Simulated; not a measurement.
# I6La2Pb2, r2SCAN: a self-consistent calculation at fixed positions

Program: an electronic-structure code (development build), plane waves with its own PAW datasets. The cell is a known structure type with other elements put in, then strained and with its atoms displaced. It was generated, and needn't be a real material.

## Input

Lengths are in Å, energies in eV and positions fractional. Keys for the starting density, mixing and convergence are left out.

```yaml
crystal:
  lattice:
    - [4.571388, 0.014394, 0.009223]
    - [2.262532, -7.465681, -0.048142]
    - [-0.023646, -0.084045, -11.800833]
  atoms:
    - { symbol: I, position: [0.011058, 0.11049, 0.740116] }
    - { symbol: I, position: [0.066833, 0.869316, 0.27147] }
    - { symbol: La, position: [0.214041, 0.47924, 0.746426] }
    - { symbol: La, position: [0.855677, 0.467682, 0.265655] }
    - { symbol: I, position: [0.654309, 0.726928, 0.946083] }
    - { symbol: I, position: [0.349998, 0.256992, 0.450915] }
    - { symbol: I, position: [0.322603, 0.297809, 0.059398] }
    - { symbol: I, position: [0.631985, 0.709259, 0.527163] }
    - { symbol: Pb, position: [0.01448, 0.003182, 0.022991] }
    - { symbol: Pb, position: [0.129801, 0.99618, 0.493541] }
kpoints:
  mp_grid: { grid: [4, 3, 2], shift: [0.5, 0.5, 0.5] }
magnetization:
  spin_polarized: false
scf:
  occupations: { method: fermi_dirac, width: 0.0332 }
  lower_state_search: "off"
hamiltonian:
  pseudopotentials: { kind: paw }
  xc: r2scan
basis:
  ecutwfc: 500
```

## Result

- Free energy: -81544.1042 eV per cell, -8154.4104 eV per atom (its zero depends on the PAW datasets)
- Energy extrapolated to zero smearing: -81544.0821 eV per cell
- Valence electrons: 152
- k-points at the start of the run: 12
- Spin: not polarised

Electrons near each atom are the smooth valence density's integral over a sphere (radii in Å: I 1.40, La 1.40, Pb 1.40). The spheres may overlap, only waves up to 11 Å⁻¹ are summed, and the values aren't ionic charges.

| Atom | Electrons |
|---|---|
| I 1 | 15.12 |
| I 2 | 15.14 |
| La 3 | 8.11 |
| La 4 | 8.14 |
| I 5 | 15.09 |
| I 6 | 15.23 |
| I 7 | 15.12 |
| I 8 | 15.16 |
| Pb 9 | 11.91 |
| Pb 10 | 12.22 |

Long-wave Fourier components of the smooth valence density, as its integral over the cell times exp(-iG·r), in electrons:

| h k l | d, Å | Re | Im |
|---|---|---|---|
| 0 0 1 | 11.800 | -5.56 | -4.99 |
| 0 1 0 | 7.472 | 18.1 | -1.46 |
| 0 1 1 | 6.354 | -0.33 | -1.01 |
| 0 1 -1 | 6.273 | -5.69 | -0.14 |
| 0 0 2 | 5.900 | 25.9 | 3.77 |
| 0 1 2 | 4.663 | -2.15 | 3.95 |
| 0 1 -2 | 4.599 | 14.7 | 3.35 |
| 1 0 0 | 4.379 | 17.6 | -17.4 |
| 1 1 0 | 4.364 | -2.89 | -14.7 |
| 1 0 -1 | 4.116 | 10.4 | 8.79 |
| 1 0 1 | 4.095 | -3.04 | 3.96 |
| 1 1 1 | 4.093 | 12.4 | 7.57 |
| 1 1 -1 | 4.092 | -13.1 | 10.4 |
| 0 0 3 | 3.933 | 2.16 | -10.5 |

This state isn't known to be the ground state.
